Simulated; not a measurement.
# Mg2Na2Sb2, a composed functional: a self-consistent calculation at fixed positions

Program: an electronic-structure code (development build), plane waves with its own PAW datasets. The cell is strained, with displaced atoms. It was generated, and needn't be a real material.

## Input

Lengths are in Å, energies in eV and positions fractional. Keys for the starting density, mixing and convergence are left out.

```yaml
crystal:
  lattice:
    - [4.77594, -0.041633, -0.026181]
    - [-0.041633, 4.690412, 0.00953]
    - [-0.042987, 0.015647, 7.877511]
  atoms:
    - { symbol: Mg, position: [0.955878, 0.022708, 0.98567] }
    - { symbol: Mg, position: [0.485167, 0.549065, 0.006479] }
    - { symbol: Na, position: [0.520981, 0.053457, 0.624904] }
    - { symbol: Na, position: [0.015053, 0.54672, 0.350388] }
    - { symbol: Sb, position: [0.539125, 0.008277, 0.230981] }
    - { symbol: Sb, position: [0.988933, 0.545848, 0.804077] }
kpoints:
  mp_grid: { grid: [4, 4, 3], shift: [0.0, 0.5, 0.0] }
magnetization:
  spin_polarized: false
scf:
  occupations: { method: gaussian, width: 0.0106 }
  lower_state_search: "off"
hamiltonian:
  pseudopotentials: { kind: paw }
  xc: { exchange: r2scan, correlation: pbe }
basis:
  ecutwfc: 500
```

## Result

- Free energy: -19831.3838 eV per cell, -3305.2306 eV per atom (its zero depends on the PAW datasets)
- Energy extrapolated to zero smearing: -19831.3838 eV per cell
- Valence electrons: 68
- k-points at the start of the run: 24
- Spin: not polarised

Electrons near each atom are the smooth valence density's integral over a sphere (radii in Å: Mg 1.40, Na 1.40, Sb 1.40). The spheres may overlap, only waves up to 11 Å⁻¹ are summed, and the values aren't ionic charges.

| Atom | Electrons |
|---|---|
| Mg 1 | 8.92 |
| Mg 2 | 8.85 |
| Na 3 | 8.15 |
| Na 4 | 8.15 |
| Sb 5 | 13.20 |
| Sb 6 | 13.26 |

Long-wave Fourier components of the smooth valence density, as the integral over the cell of the density times exp(-iG·r), in electrons:

| h k l | d, Å | Re | Im |
|---|---|---|---|
| 0 0 1 | 7.877 | 13.9 | -1.15 |
| 1 0 0 | 4.775 | 0.10 | 5.61 |
| 0 1 0 | 4.690 | 0.68 | 3.85 |
| 1 0 -1 | 4.103 | 2.47 | -9.50 |
| 1 0 1 | 4.064 | 3.45 | 12.9 |
| 0 1 1 | 4.037 | -2.63 | -6.71 |
| 0 1 -1 | 4.023 | -2.81 | 12.1 |
| 0 0 2 | 3.939 | -5.76 | 4.68 |
| 1 -1 0 | 3.376 | -18.8 | 1.61 |
| 1 1 0 | 3.317 | -16.7 | 10.1 |
| 1 -1 -1 | 3.115 | 13.2 | 4.80 |
| 1 -1 1 | 3.091 | 22.2 | 8.40 |
| 1 1 -1 | 3.062 | 17.3 | -4.59 |
| 1 0 -2 | 3.055 | -2.12 | -23.7 |

This state isn't known to be the ground state.
